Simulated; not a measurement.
# Zr8O15, r2SCAN: a self-consistent calculation at fixed positions

Program: an electronic-structure code (development build), plane waves with its own PAW datasets. The cell is a crystal's, with a point defect. It was generated, and needn't be a real material.

## Input

Lengths are in Å, energies in eV and positions fractional. Keys for the starting density, mixing and convergence are left out.

```yaml
crystal:
  lattice:
    - [0.0, 5.05545795, 5.05545795]
    - [5.05545795, 0.0, 5.05545795]
    - [5.05545795, 5.05545795, 0.0]
  atoms:
    - { symbol: Zr, position: [0.007728003, 0.007728003, 0.007728003], spin: 0.25 }
    - { symbol: Zr, position: [0.007728003, 0.007728003, 0.47681599], spin: 0.25 }
    - { symbol: Zr, position: [0.007728003, 0.47681599, 0.007728003], spin: 0.25 }
    - { symbol: Zr, position: [0.0, 0.5, 0.5] }
    - { symbol: Zr, position: [0.47681599, 0.007728003, 0.007728003], spin: 0.25 }
    - { symbol: Zr, position: [0.5, 0.0, 0.5] }
    - { symbol: Zr, position: [0.5, 0.5, 0.0] }
    - { symbol: Zr, position: [0.5, 0.5, 0.5] }
    - { symbol: O, position: [0.125, 0.125, 0.125] }
    - { symbol: O, position: [0.125, 0.125, 0.625] }
    - { symbol: O, position: [0.125, 0.625, 0.125] }
    - { symbol: O, position: [0.125, 0.625, 0.625] }
    - { symbol: O, position: [0.625, 0.125, 0.125] }
    - { symbol: O, position: [0.625, 0.125, 0.625] }
    - { symbol: O, position: [0.625, 0.625, 0.125] }
    - { symbol: O, position: [0.625, 0.625, 0.625] }
    - { symbol: O, position: [0.375, 0.375, 0.375] }
    - { symbol: O, position: [0.375, 0.375, 0.875] }
    - { symbol: O, position: [0.375, 0.875, 0.375] }
    - { symbol: O, position: [0.375, 0.875, 0.875] }
    - { symbol: O, position: [0.875, 0.375, 0.375] }
    - { symbol: O, position: [0.875, 0.375, 0.875] }
    - { symbol: O, position: [0.875, 0.875, 0.375] }
kpoints:
  mp_grid: { grid: [3, 3, 3], shift: [0.0, 0.0, 0.0] }
magnetization:
  spin_polarized: true
scf:
  occupations: { method: fermi_dirac }
hamiltonian:
  pseudopotentials: { kind: paw }
  xc: r2scan
basis:
  ecutwfc: 500
total_charge: 1
```

## Result

- Free energy: -42146.4878 eV per cell, -1832.4560 eV per atom (its zero depends on the PAW datasets)
- Energy extrapolated to zero smearing: -42146.4854 eV per cell
- Valence electrons: 185
- k-points at the start of the run: 4
- Spin: collinear
- Total spin moment of the cell: about 1.1 μB

Electrons near each atom are the smooth valence density's integral over a sphere (radii in Å: Zr 1.40, O 0.95). The spheres may overlap, only waves up to 11 Å⁻¹ are summed, and the values aren't ionic charges. The spin moments are the program's own, from other spheres that don't overlap.

| Atom | Electrons | Spin moment, μB |
|---|---|---|
| Zr 1 | 10.18 | 0.04 |
| Zr 2 | 10.18 | 0.04 |
| Zr 3 | 10.18 | 0.04 |
| Zr 4 | 10.14 | 0.00 |
| Zr 5 | 10.18 | 0.04 |
| Zr 6 | 10.14 | 0.00 |
| Zr 7 | 10.14 | 0.00 |
| Zr 8 | 10.14 | 0.00 |
| O 9 | 5.98 | 0.02 |
| O 10 | 5.81 | 0.02 |
| O 11 | 5.81 | 0.02 |
| O 12 | 5.81 | 0.02 |
| O 13 | 5.81 | 0.02 |
| O 14 | 5.81 | 0.02 |
| O 15 | 5.81 | 0.02 |
| O 16 | 5.84 | 0.00 |
| O 17 | 5.84 | 0.01 |
| O 18 | 5.86 | 0.00 |
| O 19 | 5.86 | 0.00 |
| O 20 | 5.86 | 0.00 |
| O 21 | 5.86 | 0.00 |
| O 22 | 5.86 | 0.00 |
| O 23 | 5.86 | 0.00 |

Long-wave Fourier components of the smooth valence density, as its integral over the cell times exp(-iG·r), in electrons:

| h k l | d, Å | Re | Im |
|---|---|---|---|
| 0 0 1 | 5.838 | -3.96 | -6.66 |
| 0 1 0 | 5.838 | -3.96 | -6.66 |
| 1 0 0 | 5.838 | -3.96 | -6.66 |
| 1 1 1 | 5.838 | 3.96 | -6.66 |
| 0 1 1 | 5.056 | 0.00 | -8.82 |
| 1 0 1 | 5.056 | 0.00 | -8.82 |
| 1 1 0 | 5.056 | 0.00 | -8.82 |
| 0 1 -1 | 3.575 | -4.75 | 0.00 |
| 1 0 -1 | 3.575 | -4.75 | 0.00 |
| 1 1 2 | 3.575 | 4.75 | 0.00 |
| 1 2 1 | 3.575 | 4.75 | 0.00 |
| 1 -1 0 | 3.575 | -4.75 | 0.00 |
| 2 1 1 | 3.575 | 4.75 | 0.00 |
| 0 1 2 | 3.049 | 2.99 | -3.82 |

This state isn't known to be the ground state.
